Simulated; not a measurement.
# Ni2Ag3O4, PBE: a self-consistent calculation at fixed positions

Program: an electronic-structure code (development build), plane waves with its own PAW datasets. The cell is a crystal's, with a point defect. It was generated, and needn't be a real material.

## Input

Lengths are in Å, energies in eV and positions fractional. Keys for the starting density, mixing and convergence are left out.

```yaml
crystal:
  lattice:
    - [4.299074, 2.484706, -0.049445]
    - [-1.497139, 2.595755, -0.045135]
    - [-1.470995, 0.737339, 7.97059]
  atoms:
    - { symbol: Ni, position: [0.993925, 0.993762, 0.997127] }
    - { symbol: Ni, position: [0.500778, 0.486858, 0.996457] }
    - { symbol: Ag, position: [0.611783, 0.161294, 0.642462] }
    - { symbol: Ag, position: [0.391418, 0.820188, 0.353157] }
    - { symbol: Ag, position: [0.895534, 0.339667, 0.357461] }
    - { symbol: O, position: [0.184622, 0.428149, 0.127606] }
    - { symbol: O, position: [0.695148, 0.92112, 0.132049] }
    - { symbol: O, position: [0.321648, 0.060899, 0.875089] }
    - { symbol: O, position: [0.804652, 0.561442, 0.86839] }
kpoints:
  mp_grid: { grid: [4, 6, 3], shift: [0.0, 0.5, 0.0] }
magnetization:
  spin_polarized: false
scf:
  occupations: { method: fermi_dirac }
  lower_state_search: "off"
hamiltonian:
  pseudopotentials: { kind: paw }
  xc: pbe
basis:
  ecutwfc: 420
```

## Result

- Free energy: -36714.4993 eV per cell, -4079.3888 eV per atom (its zero depends on the PAW datasets)
- Energy extrapolated to zero smearing: -36714.4149 eV per cell
- Valence electrons: 117
- k-points at the start of the run: 36
- Spin: not polarised

Electrons near each atom are the smooth valence density's integral over a sphere (radii in Å: Ni 1.38, Ag 1.40, O 0.95). The spheres may overlap, only waves up to 11 Å⁻¹ are summed, and the values aren't ionic charges.

| Atom | Electrons |
|---|---|
| Ni 1 | 18.18 |
| Ni 2 | 18.29 |
| Ag 3 | 17.91 |
| Ag 4 | 18.00 |
| Ag 5 | 17.97 |
| O 6 | 5.58 |
| O 7 | 5.58 |
| O 8 | 5.56 |
| O 9 | 5.58 |

Long-wave Fourier components of the smooth valence density, as the integral over the cell of the density times exp(-iG·r), in electrons:

| h k l | d, Å | Re | Im |
|---|---|---|---|
| 0 0 1 | 7.981 | 17.1 | -13.5 |
| 1 0 0 | 4.928 | -12.2 | 11.1 |
| 1 0 -1 | 4.444 | 15.2 | 4.13 |
| 0 0 2 | 3.990 | 18.6 | 15.5 |
| 1 0 1 | 3.981 | -1.35 | -14.7 |
| 1 0 -2 | 3.306 | -5.95 | -10.8 |
| 0 1 0 | 2.961 | 5.21 | -10.3 |
| 1 0 2 | 2.931 | 10.3 | 7.54 |
| 0 1 1 | 2.928 | 5.93 | 11.7 |
| 0 0 3 | 2.660 | 44.2 | -2.57 |
| 0 1 -1 | 2.645 | -11.2 | -0.04 |
| 0 1 2 | 2.577 | -10.7 | -6.40 |
| 1 1 0 | 2.561 | 18.6 | -9.28 |
| 1 -1 -1 | 2.545 | 23.5 | -12.0 |

This state isn't known to be the ground state. Spin polarisation was switched off, and a magnetic state may lie much lower.
